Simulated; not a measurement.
# Ir, PBE: a self-consistent calculation at fixed positions

Program: an electronic-structure code (development build), plane waves with its own PAW datasets. The system is an isolated atom, molecule or cluster in a periodic box.

## Input

Lengths are in Å, energies in eV and positions fractional. Keys for the starting density, mixing and convergence are left out.

```yaml
crystal:
  lattice:
    - [10.245324, 0.0, 0.0]
    - [0.0, 9.942871, 0.0]
    - [0.0, 0.0, 10.032503]
  atoms:
    - { symbol: Ir, position: [0.5, 0.5, 0.5], spin: 3.0 }
kpoints:
  mp_grid: { grid: [1, 1, 1], shift: [0.0, 0.0, 0.0] }
magnetization:
  spin_polarized: true
scf:
  occupations: { method: fermi_dirac, width: 0.0135 }
hamiltonian:
  pseudopotentials: { kind: paw }
  xc: pbe
basis:
  ecutwfc: 420
```

## Result

- Free energy: -11927.9743 eV per cell, -11927.9743 eV per atom (its zero depends on the PAW datasets)
- Energy extrapolated to zero smearing: -11927.9740 eV per cell
- Valence electrons: 17
- k-points at the start of the run: 1 (the crystal's symmetry wasn't imposed)
- Spin: collinear
- Total spin moment of the cell: about 3.0 μB

Electrons near each atom are the smooth valence density's integral over a sphere (radii in Å: Ir 1.40). The spheres may overlap, only waves up to 11 Å⁻¹ are summed, and the values aren't ionic charges. The spin moments are the program's own, from other spheres that don't overlap.

| Atom | Electrons | Spin moment, μB |
|---|---|---|
| Ir 1 | 15.25 | 3.00 |

Long-wave Fourier components of the smooth valence density, as its integral over the cell times exp(-iG·r), in electrons:

| h k l | d, Å | Re | Im |
|---|---|---|---|
| 1 0 0 | 10.245 | -16.1 | 0.00 |
| 0 0 1 | 10.033 | -16.1 | 0.00 |
| 0 1 0 | 9.943 | -16.0 | 0.00 |
| 1 0 1 | 7.168 | 15.2 | 0.00 |
| 1 0 -1 | 7.168 | 15.3 | 0.00 |
| 1 1 0 | 7.135 | 15.2 | 0.00 |
| 1 -1 0 | 7.135 | 15.3 | 0.00 |
| 0 1 1 | 7.062 | 15.1 | 0.00 |
| 0 1 -1 | 7.062 | 15.3 | 0.00 |
| 1 1 1 | 5.815 | -14.3 | 0.00 |
| 1 1 -1 | 5.815 | -14.5 | 0.00 |
| 1 -1 1 | 5.815 | -14.5 | 0.00 |
| 1 -1 -1 | 5.815 | -14.5 | 0.00 |
| 2 0 0 | 5.123 | 13.9 | 0.00 |

A later search on this cell and these settings reached a lower state, so the state above isn't the ground state.
